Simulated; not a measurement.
# SmAs, r2SCAN: a self-consistent calculation at fixed positions

Program: an electronic-structure code (development build), plane waves with its own PAW datasets. The cell matches entry 9008714 of the Crystallography Open Database, at 0.986 times its volume per atom.

## Input

Lengths are in Å, energies in eV and positions fractional. Keys for the starting density, mixing and convergence are left out.

```yaml
crystal:
  lattice:
    - [0.0, 2.946541, 2.946541]
    - [2.946541, 0.0, 2.946541]
    - [2.946541, 2.946541, 0.0]
  atoms:
    - { symbol: Sm, position: [0.0, 0.0, 0.0] }
    - { symbol: As, position: [0.5, 0.5, 0.5] }
kpoints:
  mp_grid: { grid: [5, 5, 5], shift: [0.0, 0.0, 0.0] }
magnetization:
  spin_polarized: false
scf:
  occupations: { method: fermi_dirac }
  lower_state_search: standard
hamiltonian:
  pseudopotentials: { kind: paw }
  xc: r2scan
basis:
  ecutwfc: 500
```

## Result

- Free energy: -13120.9147 eV per cell, -6560.4573 eV per atom (its zero depends on the PAW datasets)
- Energy extrapolated to zero smearing: -13120.8266 eV per cell
- Valence electrons: 31
- k-points at the start of the run: 63 (the crystal's symmetry wasn't imposed)
- Spin: not polarised

Electrons near each atom are the smooth valence density's integral over a sphere (radii in Å: Sm 1.40, As 1.40). The spheres may overlap, only waves up to 11 Å⁻¹ are summed, and the values aren't ionic charges.

| Atom | Electrons |
|---|---|
| Sm 1 | 13.67 |
| As 2 | 14.27 |

Long-wave Fourier components of the smooth valence density, as its integral over the cell times exp(-iG·r), in electrons:

| h k l | d, Å | Re | Im |
|---|---|---|---|
| 1 1 1 | 3.402 | -1.33 | 0.00 |
| 0 1 0 | 3.402 | -1.31 | 0.00 |
| 1 0 0 | 3.402 | -1.33 | 0.00 |
| 0 0 1 | 3.402 | -1.33 | 0.00 |
| 0 1 1 | 2.946 | 18.5 | 0.00 |
| 1 0 1 | 2.946 | 18.5 | 0.00 |
| 1 1 0 | 2.946 | 18.5 | 0.00 |
| 1 2 1 | 2.083 | 12.8 | 0.00 |
| 2 1 1 | 2.083 | 12.9 | 0.00 |
| 1 1 2 | 2.083 | 12.9 | 0.00 |
| 1 -1 0 | 2.083 | 12.8 | 0.00 |
| 0 1 -1 | 2.083 | 12.8 | 0.00 |
| 1 0 -1 | 2.083 | 12.9 | 0.00 |
| 0 2 1 | 1.777 | -2.17 | 0.00 |

This state isn't known to be the ground state.
